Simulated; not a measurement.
# CdLuO2, PBE: a self-consistent calculation at fixed positions

Program: an electronic-structure code (development build), plane waves with its own PAW datasets. The cell is a known structure type with other elements put in, at an estimated volume. It was generated, and needn't be a real material.

## Input

Lengths are in Å, energies in eV and positions fractional. Keys for the starting density, mixing and convergence are left out.

```yaml
crystal:
  lattice:
    - [3.090371, 0.0, 0.0]
    - [-1.545186, 2.676343, 0.0]
    - [0.0, -1.784226, 5.802017]
  atoms:
    - { symbol: Cd, position: [0.0, 0.0, 0.0] }
    - { symbol: Lu, position: [0.5, 0.0, 0.5] }
    - { symbol: O, position: [0.223, 0.446, 0.669] }
    - { symbol: O, position: [0.777, 0.554, 0.331] }
kpoints:
  mp_grid: { grid: [7, 7, 3], shift: [0.0, 0.0, 0.5] }
magnetization:
  spin_polarized: false
scf:
  occupations: { method: fermi_dirac, width: 0.0313 }
  lower_state_search: "off"
hamiltonian:
  pseudopotentials: { kind: paw }
  xc: pbe
basis:
  ecutwfc: 420
```

## Result

- Free energy: -24123.4495 eV per cell, -6030.8624 eV per atom (its zero depends on the PAW datasets)
- Energy extrapolated to zero smearing: -24123.4480 eV per cell
- Valence electrons: 57
- k-points at the start of the run: 44
- Spin: not polarised

Electrons near each atom are the smooth valence density's integral over a sphere (radii in Å: Cd 1.40, Lu 1.40, O 0.95). The spheres may overlap, only waves up to 11 Å⁻¹ are summed, and the values aren't ionic charges.

| Atom | Electrons |
|---|---|
| Cd 1 | 18.66 |
| Lu 2 | 24.15 |
| O 3 | 5.87 |
| O 4 | 5.87 |

Long-wave Fourier components of the smooth valence density, as its integral over the cell times exp(-iG·r), in electrons:

| h k l | d, Å | Re | Im |
|---|---|---|---|
| 0 0 1 | 5.802 | -9.98 | 0.00 |
| 0 0 2 | 2.901 | 25.5 | 0.00 |
| 0 1 -1 | 2.645 | -2.29 | 0.00 |
| 1 0 0 | 2.645 | -2.29 | 0.00 |
| 1 -1 0 | 2.645 | -2.29 | 0.00 |
| 1 0 -1 | 2.558 | 19.9 | 0.00 |
| 0 1 0 | 2.558 | 19.9 | 0.00 |
| 1 -1 1 | 2.558 | 19.9 | 0.00 |
| 0 1 -2 | 2.280 | 30.6 | 0.00 |
| 1 0 1 | 2.280 | 30.6 | 0.00 |
| 1 -1 -1 | 2.280 | 30.6 | 0.00 |
| 1 0 -2 | 2.122 | 1.58 | 0.00 |
| 0 1 1 | 2.122 | 1.58 | 0.00 |
| 1 -1 2 | 2.122 | 1.58 | 0.00 |

This state isn't known to be the ground state.
